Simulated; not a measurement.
# IrMn3N, r2SCAN: a self-consistent calculation at fixed positions

Program: an electronic-structure code (development build), plane waves with its own PAW datasets. The cell is a known structure type with other elements put in, at an estimated volume. It was generated, and needn't be a real material.

## Input

Lengths are in Å, energies in eV and positions fractional. Keys for the starting density, mixing and convergence are left out.

```yaml
crystal:
  lattice:
    - [3.91111818, 0.0, 0.0]
    - [0.0, 3.91111818, 0.0]
    - [0.0, 0.0, 3.91111818]
  atoms:
    - { symbol: Ir, position: [0.0, 0.0, 0.0] }
    - { symbol: Mn, position: [0.0, 0.5, 0.5] }
    - { symbol: Mn, position: [0.5, 0.0, 0.5] }
    - { symbol: Mn, position: [0.5, 0.5, 0.0] }
    - { symbol: "N", position: [0.5, 0.5, 0.5] }
  symmetry: { detect: false, time_reversal: true }
kpoints:
  mp_grid: { grid: [5, 5, 5], shift: [0.0, 0.0, 0.0] }
magnetization:
  spin_polarized: true
scf:
  occupations: { method: cold, width: 0.1859 }
  lower_state_search: "off"
hamiltonian:
  pseudopotentials: { kind: paw }
  xc: r2scan
basis:
  ecutwfc: 500
```

## Result

- Free energy: -24047.8747 eV per cell, -4809.5749 eV per atom (its zero depends on the PAW datasets)
- Energy extrapolated to zero smearing: -24047.8767 eV per cell
- Valence electrons: 67
- k-points at the start of the run: 63
- Spin: collinear
- Total spin moment of the cell: about -3.5 μB

Electrons near each atom are the smooth valence density's integral over a sphere (radii in Å: Ir 1.40, Mn 1.40, N 1.02). The spheres may overlap, only waves up to 11 Å⁻¹ are summed, and the values aren't ionic charges. The spin moments are the program's own, from other spheres that don't overlap.

| Atom | Electrons | Spin moment, μB |
|---|---|---|
| Ir 1 | 16.03 | -0.10 |
| Mn 2 | 14.90 | -3.01 |
| Mn 3 | 14.90 | -3.01 |
| Mn 4 | 14.90 | 3.02 |
| N 5 | 5.26 | 0.02 |

Long-wave Fourier components of the smooth valence density, as its integral over the cell times exp(-iG·r), in electrons:

| h k l | d, Å | Re | Im |
|---|---|---|---|
| 0 0 1 | 3.911 | -3.45 | 0.00 |
| 0 1 0 | 3.911 | -3.42 | 0.00 |
| 1 0 0 | 3.911 | -3.42 | 0.00 |
| 0 1 1 | 2.766 | 2.47 | 0.00 |
| 0 1 -1 | 2.766 | 2.47 | 0.00 |
| 1 0 1 | 2.766 | 2.47 | 0.00 |
| 1 0 -1 | 2.766 | 2.47 | 0.00 |
| 1 1 0 | 2.766 | 2.46 | 0.00 |
| 1 -1 0 | 2.766 | 2.46 | 0.00 |
| 1 1 1 | 2.258 | 29.5 | 0.00 |
| 1 1 -1 | 2.258 | 29.5 | 0.00 |
| 1 -1 1 | 2.258 | 29.5 | 0.00 |
| 1 -1 -1 | 2.258 | 29.5 | 0.00 |
| 0 0 2 | 1.956 | 29.4 | 0.00 |

This state isn't known to be the ground state.
